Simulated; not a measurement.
# SnLuLi2S4, r2SCAN: a self-consistent calculation at fixed positions

Program: an electronic-structure code (development build), plane waves with its own PAW datasets. The cell is a known structure type with other elements put in, at an estimated volume. It was generated, and needn't be a real material.

## Input

Lengths are in Å, energies in eV and positions fractional. Keys for the starting density, mixing and convergence are left out.

```yaml
crystal:
  lattice:
    - [-3.288667, 3.288667, 3.910447]
    - [3.288667, -3.288667, 3.910447]
    - [3.288667, 3.288667, -3.910447]
  atoms:
    - { symbol: Sn, position: [0.0, 0.0, 0.0] }
    - { symbol: Lu, position: [0.5, 0.5, 0.0] }
    - { symbol: Li, position: [0.25, 0.75, 0.5] }
    - { symbol: Li, position: [0.75, 0.25, 0.5] }
    - { symbol: S, position: [0.03526, 0.03526, 0.4132] }
    - { symbol: S, position: [0.96474, 0.37794, 0.0] }
    - { symbol: S, position: [0.62206, 0.62206, 0.5868] }
    - { symbol: S, position: [0.37794, 0.96474, 0.0] }
kpoints:
  mp_grid: { grid: [4, 4, 4], shift: [0.5, 0.5, 0.5] }
magnetization:
  spin_polarized: false
scf:
  occupations: { method: methfessel_paxton, width: 0.2929 }
  lower_state_search: "off"
hamiltonian:
  pseudopotentials: { kind: paw }
  xc: r2scan
basis:
  ecutwfc: 500
```

## Result

- Free energy: -24824.2908 eV per cell, -3103.0363 eV per atom (its zero depends on the PAW datasets)
- Energy extrapolated to zero smearing: -24824.2839 eV per cell
- Valence electrons: 69
- k-points at the start of the run: 11
- Spin: not polarised

Electrons near each atom are the smooth valence density's integral over a sphere (radii in Å: Sn 1.40, Lu 1.40, Li 1.40, S 1.32). The spheres may overlap, only waves up to 11 Å⁻¹ are summed, and the values aren't ionic charges.

| Atom | Electrons |
|---|---|
| Sn 1 | 12.56 |
| Lu 2 | 22.55 |
| Li 3 | 2.86 |
| Li 4 | 2.86 |
| S 5 | 5.43 |
| S 6 | 5.43 |
| S 7 | 5.43 |
| S 8 | 5.43 |

Long-wave Fourier components of the smooth valence density, as its integral over the cell times exp(-iG·r), in electrons:

| h k l | d, Å | Re | Im |
|---|---|---|---|
| 1 0 0 | 5.034 | -7.72 | 0.00 |
| 0 1 0 | 5.034 | -7.72 | 0.00 |
| 0 1 -1 | 5.034 | -7.72 | 0.00 |
| 1 0 -1 | 5.034 | -7.72 | 0.00 |
| 0 0 1 | 4.651 | 28.0 | 0.00 |
| 1 -1 0 | 4.651 | 28.0 | 0.00 |
| 1 1 -1 | 3.910 | 16.5 | 0.00 |
| 1 -1 1 | 3.289 | 20.0 | 0.00 |
| 1 -1 -1 | 3.289 | 20.0 | 0.00 |
| 1 1 0 | 2.993 | 28.5 | -8.32 |
| 0 2 -1 | 2.993 | 28.5 | 8.32 |
| 1 1 -2 | 2.993 | 28.5 | -8.32 |
| 2 0 -1 | 2.993 | 28.5 | 8.32 |
| 1 0 1 | 2.753 | -9.76 | -4.06 |

This state isn't known to be the ground state.
